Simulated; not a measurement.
# F6Ag2Rb2, r2SCAN: a self-consistent calculation at fixed positions

Program: an electronic-structure code (development build), plane waves with its own PAW datasets. The cell is a known structure type with other elements put in, at an estimated volume. It was generated, and needn't be a real material.

## Input

Lengths are in Å, energies in eV and positions fractional. Keys for the starting density, mixing and convergence are left out.

```yaml
crystal:
  lattice:
    - [-3.256664, 3.256664, 4.275971]
    - [3.256664, -3.256664, 4.275971]
    - [3.256664, 3.256664, -4.275971]
  atoms:
    - { symbol: F, position: [0.73, 0.23, 0.96] }
    - { symbol: F, position: [0.23, 0.27, 0.5] }
    - { symbol: F, position: [0.27, 0.77, 0.04] }
    - { symbol: F, position: [0.77, 0.73, 0.5] }
    - { symbol: Ag, position: [0.5, 0.0, 0.5] }
    - { symbol: Ag, position: [0.0, 0.5, 0.5] }
    - { symbol: Rb, position: [0.25, 0.25, 0.0] }
    - { symbol: Rb, position: [0.75, 0.75, 0.0] }
    - { symbol: F, position: [0.75, 0.25, 0.5] }
    - { symbol: F, position: [0.25, 0.75, 0.5] }
kpoints:
  mp_grid: { grid: [4, 4, 4], shift: [0.0, 0.0, 0.0] }
magnetization:
  spin_polarized: false
scf:
  occupations: { method: fermi_dirac, width: 0.0189 }
  lower_state_search: "off"
hamiltonian:
  pseudopotentials: { kind: paw }
  xc: r2scan
basis:
  ecutwfc: 500
```

## Result

- Free energy: -26625.4606 eV per cell, -2662.5461 eV per atom (its zero depends on the PAW datasets)
- Energy extrapolated to zero smearing: -26625.4581 eV per cell
- Valence electrons: 98
- k-points at the start of the run: 13
- Spin: not polarised

Electrons near each atom are the smooth valence density's integral over a sphere (radii in Å: F 0.96, Ag 1.40, Rb 1.40). The spheres may overlap, only waves up to 11 Å⁻¹ are summed, and the values aren't ionic charges.

| Atom | Electrons |
|---|---|
| F 1 | 6.67 |
| F 2 | 6.67 |
| F 3 | 6.67 |
| F 4 | 6.67 |
| Ag 5 | 17.92 |
| Ag 6 | 17.92 |
| Rb 7 | 7.44 |
| Rb 8 | 7.44 |
| F 9 | 6.68 |
| F 10 | 6.68 |

Long-wave Fourier components of the smooth valence density, as its integral over the cell times exp(-iG·r), in electrons:

| h k l | d, Å | Re | Im |
|---|---|---|---|
| 0 0 1 | 4.606 | -31.9 | 0.00 |
| 1 -1 0 | 4.606 | -31.9 | 0.00 |
| 1 1 -1 | 4.276 | 31.2 | 0.00 |
| 1 -1 1 | 3.257 | 24.8 | 0.00 |
| 1 -1 -1 | 3.257 | 24.8 | 0.00 |
| 0 2 -1 | 3.134 | -23.7 | 0.00 |
| 1 1 0 | 3.134 | -23.7 | 0.00 |
| 1 1 -2 | 3.134 | -23.7 | 0.00 |
| 2 0 -1 | 3.134 | -23.7 | 0.00 |
| 0 1 1 | 2.757 | 5.12 | 0.00 |
| 0 1 -2 | 2.757 | -5.12 | 0.00 |
| 1 0 1 | 2.757 | -5.12 | 0.00 |
| 1 0 -2 | 2.757 | 5.12 | 0.00 |
| 1 -2 0 | 2.757 | -5.12 | 0.00 |

This state isn't known to be the ground state.
